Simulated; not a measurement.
# La6As2O6, a composed functional: a self-consistent calculation at fixed positions

Program: an electronic-structure code (development build), plane waves with its own PAW datasets. The cell is a known structure type with other elements put in, at an estimated volume. It was generated, and needn't be a real material.

## Input

Lengths are in Å, energies in eV and positions fractional. Keys for the starting density, mixing and convergence are left out.

```yaml
crystal:
  lattice:
    - [0.0, 4.073576, 0.0]
    - [6.874966, -2.036788, 0.0]
    - [-1.021093, 2.036788, -10.759103]
  atoms:
    - { symbol: La, position: [0.61891, 0.79292, 0.5551] }
    - { symbol: La, position: [0.38109, 0.20708, 0.4449] }
    - { symbol: La, position: [0.62741, 0.35633, 0.10151] }
    - { symbol: La, position: [0.37259, 0.64367, 0.89849] }
    - { symbol: La, position: [0.15413, 0.10214, 0.79388] }
    - { symbol: La, position: [0.84587, 0.89786, 0.20612] }
    - { symbol: As, position: [0.12196, 0.56169, 0.31777] }
    - { symbol: As, position: [0.87804, 0.43831, 0.68223] }
    - { symbol: O, position: [0.1891, 0.9672, 0.589] }
    - { symbol: O, position: [0.8109, 0.0328, 0.411] }
    - { symbol: O, position: [0.4367, 0.0751, 0.2017] }
    - { symbol: O, position: [0.5633, 0.9249, 0.7983] }
    - { symbol: O, position: [0.1614, 0.3105, 0.9877] }
    - { symbol: O, position: [0.8386, 0.6895, 0.0123] }
kpoints:
  mp_grid: { grid: [5, 3, 2], shift: [0.0, 0.0, 0.0] }
magnetization:
  spin_polarized: false
scf:
  occupations: { method: fermi_dirac }
  lower_state_search: "off"
hamiltonian:
  pseudopotentials: { kind: paw }
  xc: { exchange: { rpw86: 0.12, pbe: 0.88 }, correlation: pbesol }
basis:
  ecutwfc: 420
```

## Result

- Free energy: -50781.1546 eV per cell, -3627.2253 eV per atom (its zero depends on the PAW datasets)
- Energy extrapolated to zero smearing: -50781.1511 eV per cell
- Valence electrons: 132
- k-points at the start of the run: 16
- Spin: not polarised

Electrons near each atom are the smooth valence density's integral over a sphere (radii in Å: La 1.40, As 1.40, O 0.95). The spheres may overlap, only waves up to 11 Å⁻¹ are summed, and the values aren't ionic charges.

| Atom | Electrons |
|---|---|
| La 1 | 8.21 |
| La 2 | 8.21 |
| La 3 | 8.28 |
| La 4 | 8.28 |
| La 5 | 8.29 |
| La 6 | 8.29 |
| As 7 | 14.00 |
| As 8 | 14.00 |
| O 9 | 5.73 |
| O 10 | 5.73 |
| O 11 | 5.69 |
| O 12 | 5.69 |
| O 13 | 5.68 |
| O 14 | 5.68 |

Long-wave Fourier components of the smooth valence density, as its integral over the cell times exp(-iG·r), in electrons:

| h k l | d, Å | Re | Im |
|---|---|---|---|
| 0 0 1 | 10.759 | -4.11 | 0.00 |
| 0 1 0 | 6.844 | -0.81 | 0.00 |
| 0 1 -1 | 6.039 | -9.51 | 0.00 |
| 0 1 1 | 5.543 | -8.16 | 0.00 |
| 0 0 2 | 5.380 | -7.72 | 0.00 |
| 0 1 -2 | 4.438 | 3.37 | 0.00 |
| 0 1 2 | 4.048 | -4.34 | 0.00 |
| 1 0 0 | 3.860 | 6.92 | 0.00 |
| 1 -1 1 | 3.860 | 6.92 | 0.00 |
| 1 0 1 | 3.824 | -6.06 | 0.00 |
| 1 -1 0 | 3.824 | -6.06 | 0.00 |
| 0 0 3 | 3.586 | 7.92 | 0.00 |
| 1 0 -1 | 3.469 | -2.26 | 0.00 |
| 1 -1 2 | 3.469 | -2.26 | 0.00 |

This state isn't known to be the ground state.
